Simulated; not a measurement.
# H2Cl2Y2, PBE: a self-consistent calculation at fixed positions

Program: an electronic-structure code (development build), plane waves with its own PAW datasets. The cell is a known structure type with other elements put in, then strained and with its atoms displaced. It was generated, and needn't be a real material.

## Input

Lengths are in Å, energies in eV and positions fractional. Keys for the starting density, mixing and convergence are left out.

```yaml
crystal:
  lattice:
    - [1.900301, 3.293726, -0.000249]
    - [-1.899963, 3.293531, -0.000151]
    - [-1.900314, 1.097211, 9.2998]
  atoms:
    - { symbol: H, position: [0.208342, 0.587145, 0.596634] }
    - { symbol: H, position: [0.795305, 0.403066, 0.408165] }
    - { symbol: Cl, position: [0.365775, 0.231416, 0.170128] }
    - { symbol: Cl, position: [0.608355, 0.774421, 0.830355] }
    - { symbol: "Y", position: [0.104314, 0.771551, 0.358336] }
    - { symbol: "Y", position: [0.869265, 0.238631, 0.653241] }
kpoints:
  mp_grid: { grid: [6, 6, 2], shift: [0.0, 0.0, 0.5] }
magnetization:
  spin_polarized: false
scf:
  occupations: { method: fermi_dirac }
  lower_state_search: "off"
hamiltonian:
  pseudopotentials: { kind: paw }
  xc: pbe
basis:
  ecutwfc: 420
```

## Result

- Free energy: -9896.7332 eV per cell, -1649.4555 eV per atom (its zero depends on the PAW datasets)
- Energy extrapolated to zero smearing: -9896.7243 eV per cell
- Valence electrons: 38
- k-points at the start of the run: 36
- Spin: not polarised

Electrons near each atom are the smooth valence density's integral over a sphere (radii in Å: H 0.66, Cl 1.28, Y 1.40). The spheres may overlap, only waves up to 11 Å⁻¹ are summed, and the values aren't ionic charges.

| Atom | Electrons |
|---|---|
| H 1 | 0.69 |
| H 2 | 0.69 |
| Cl 3 | 6.23 |
| Cl 4 | 6.26 |
| Y 5 | 8.87 |
| Y 6 | 8.89 |

Long-wave Fourier components of the smooth valence density, as its integral over the cell times exp(-iG·r), in electrons:

| h k l | d, Å | Re | Im |
|---|---|---|---|
| 0 0 1 | 9.300 | -7.29 | 0.44 |
| 0 0 2 | 4.650 | -8.98 | 0.26 |
| 1 1 0 | 3.271 | 2.75 | 0.05 |
| 1 0 0 | 3.269 | 3.08 | 0.23 |
| 0 1 1 | 3.269 | 2.56 | -0.43 |
| 1 1 1 | 3.205 | 1.12 | 0.09 |
| 1 0 -1 | 3.204 | 1.92 | 0.29 |
| 0 1 0 | 3.204 | 0.97 | -0.10 |
| 0 0 3 | 3.100 | 3.04 | -1.09 |
| 1 1 -1 | 2.978 | -16.0 | -1.28 |
| 1 0 1 | 2.977 | -16.2 | -1.01 |
| 0 1 2 | 2.977 | -16.1 | 1.20 |
| 1 1 2 | 2.836 | -0.85 | 0.54 |
| 1 0 -2 | 2.835 | -0.67 | -0.76 |

This state isn't known to be the ground state.
